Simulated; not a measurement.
# O8P2In2, a composed functional: a self-consistent calculation at fixed positions

Program: an electronic-structure code (development build), plane waves with its own PAW datasets. The cell is disordered. It was generated, and needn't be a real material.

## Input

Lengths are in Å, energies in eV and positions fractional. Keys for the starting density, mixing and convergence are left out.

```yaml
crystal:
  lattice:
    - [5.556467, -0.21745, 0.062025]
    - [-0.649785, 4.876356, 0.300899]
    - [1.081, -0.157891, 5.522428]
  atoms:
    - { symbol: O, position: [0.694401, 0.869972, 0.637799] }
    - { symbol: O, position: [0.990959, 0.805207, 0.399394] }
    - { symbol: O, position: [0.602475, 0.178081, 0.935556] }
    - { symbol: O, position: [0.246, 0.545123, 0.457629] }
    - { symbol: P, position: [0.930769, 0.407259, 0.201418] }
    - { symbol: P, position: [0.88979, 0.533233, 0.744315] }
    - { symbol: In, position: [0.146787, 0.976367, 0.960572] }
    - { symbol: In, position: [0.432081, 0.051708, 0.379324] }
    - { symbol: O, position: [0.006571, 0.139284, 0.591499] }
    - { symbol: O, position: [0.250523, 0.491798, 0.860484] }
    - { symbol: O, position: [0.537464, 0.587844, 0.183343] }
    - { symbol: O, position: [0.538447, 0.491185, 0.590038] }
kpoints:
  mp_grid: { grid: [4, 4, 3], shift: [0.5, 0.0, 0.5] }
magnetization:
  spin_polarized: false
scf:
  occupations: { method: fermi_dirac }
  lower_state_search: "off"
hamiltonian:
  pseudopotentials: { kind: paw }
  xc: { exchange: r2scan, correlation: pbe }
basis:
  ecutwfc: 500
```

## Result

- Free energy: -17258.4851 eV per cell, -1438.2071 eV per atom (its zero depends on the PAW datasets)
- Energy extrapolated to zero smearing: -17258.3706 eV per cell
- Valence electrons: 84
- k-points at the start of the run: 24
- Spin: not polarised

Electrons near each atom are the smooth valence density's integral over a sphere (radii in Å: O 0.95, P 1.39, In 1.40). The spheres may overlap, only waves up to 11 Å⁻¹ are summed, and the values aren't ionic charges.

| Atom | Electrons |
|---|---|
| O 1 | 5.30 |
| O 2 | 5.42 |
| O 3 | 5.40 |
| O 4 | 5.36 |
| P 5 | 3.94 |
| P 6 | 4.03 |
| In 7 | 11.15 |
| In 8 | 11.03 |
| O 9 | 5.40 |
| O 10 | 5.40 |
| O 11 | 5.31 |
| O 12 | 5.35 |

Long-wave Fourier components of the smooth valence density, as the integral over the cell of the density times exp(-iG·r), in electrons:

| h k l | d, Å | Re | Im |
|---|---|---|---|
| 0 0 1 | 5.506 | -7.95 | 2.18 |
| 1 0 0 | 5.360 | -3.38 | -8.84 |
| 0 1 0 | 4.853 | 4.61 | 0.84 |
| 1 0 1 | 4.316 | 0.35 | 2.31 |
| 1 -1 0 | 3.958 | 5.10 | -4.54 |
| 0 1 1 | 3.721 | 4.40 | -5.39 |
| 0 1 -1 | 3.565 | -1.54 | -3.03 |
| 1 0 -1 | 3.495 | 5.04 | -8.04 |
| 1 -1 1 | 3.411 | -9.46 | -1.21 |
| 1 1 0 | 3.320 | 4.64 | 3.18 |
| 1 1 1 | 3.066 | 3.74 | -1.44 |
| 1 -1 -1 | 3.047 | 5.07 | -10.6 |
| 0 0 2 | 2.753 | 11.1 | 8.10 |
| 1 0 2 | 2.687 | 18.1 | -7.24 |

This state isn't known to be the ground state.
